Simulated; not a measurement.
# Au10Mn4, r2SCAN: a self-consistent calculation at fixed positions

Program: an electronic-structure code (development build), plane waves with its own PAW datasets. The cell is strained, with displaced atoms. It was generated, and needn't be a real material.

## Input

Lengths are in Å, energies in eV and positions fractional. Keys for the starting density, mixing and convergence are left out.

```yaml
crystal:
  lattice:
    - [9.146932, -0.003182, -0.0023]
    - [-0.00137, 4.054632, -0.077777]
    - [-0.850208, -0.126043, 6.456666]
  atoms:
    - { symbol: Au, position: [0.413136, 0.017294, 0.286187] }
    - { symbol: Au, position: [0.926289, 0.485425, 0.22045] }
    - { symbol: Mn, position: [0.506985, 0.477685, 0.995548] }
    - { symbol: Au, position: [0.57494, 0.956196, 0.72183] }
    - { symbol: Au, position: [0.230597, 0.459417, 0.146414] }
    - { symbol: Mn, position: [0.990435, 0.942701, 0.966914] }
    - { symbol: Au, position: [0.280598, 0.022715, 0.890942] }
    - { symbol: Au, position: [0.077243, 0.49793, 0.684822] }
    - { symbol: Au, position: [0.754636, 0.990583, 0.138333] }
    - { symbol: Mn, position: [0.684704, 0.504455, 0.421519] }
    - { symbol: Mn, position: [0.16859, 0.074243, 0.436812] }
    - { symbol: Au, position: [0.342326, 0.516394, 0.495014] }
    - { symbol: Au, position: [0.860937, 0.000463, 0.567125] }
    - { symbol: Au, position: [0.772045, 0.467482, 0.890988] }
kpoints:
  mp_grid: { grid: [2, 5, 3], shift: [0.0, 0.5, 0.0] }
magnetization:
  spin_polarized: false
scf:
  occupations: { method: fermi_dirac }
  lower_state_search: "off"
hamiltonian:
  pseudopotentials: { kind: paw }
  xc: r2scan
basis:
  ecutwfc: 500
```

## Result

- Free energy: -147236.1295 eV per cell, -10516.8664 eV per atom (its zero depends on the PAW datasets)
- Energy extrapolated to zero smearing: -147235.6861 eV per cell
- Valence electrons: 250
- k-points at the start of the run: 16
- Spin: not polarised

Electrons near each atom are the smooth valence density's integral over a sphere (radii in Å: Au 1.40, Mn 1.40). The spheres may overlap, only waves up to 11 Å⁻¹ are summed, and the values aren't ionic charges.

| Atom | Electrons |
|---|---|
| Au 1 | 18.12 |
| Au 2 | 18.17 |
| Mn 3 | 14.12 |
| Au 4 | 17.82 |
| Au 5 | 18.26 |
| Mn 6 | 14.30 |
| Au 7 | 17.96 |
| Au 8 | 17.88 |
| Au 9 | 18.15 |
| Mn 10 | 14.10 |
| Mn 11 | 14.47 |
| Au 12 | 18.23 |
| Au 13 | 17.89 |
| Au 14 | 18.18 |

Long-wave Fourier components of the smooth valence density, as its integral over the cell times exp(-iG·r), in electrons:

| h k l | d, Å | Re | Im |
|---|---|---|---|
| 1 0 0 | 9.068 | 5.31 | -0.36 |
| 0 0 1 | 6.453 | 7.00 | -8.00 |
| 1 0 -1 | 5.616 | 7.61 | 6.76 |
| 1 0 1 | 4.960 | -4.91 | 11.5 |
| 2 0 0 | 4.534 | -23.8 | 17.2 |
| 0 1 0 | 4.052 | -1.79 | -8.00 |
| 2 0 -1 | 3.962 | -22.5 | -10.7 |
| 1 -1 0 | 3.708 | 4.11 | 3.33 |
| 1 1 0 | 3.692 | -14.4 | 0.30 |
| 2 0 1 | 3.501 | 24.2 | 16.3 |
| 0 1 -1 | 3.493 | 7.08 | -9.95 |
| 0 1 1 | 3.373 | -8.10 | 9.63 |
| 1 1 -1 | 3.334 | 1.42 | -5.14 |
| 1 -1 -1 | 3.240 | 0.32 | -13.7 |

This state isn't known to be the ground state.
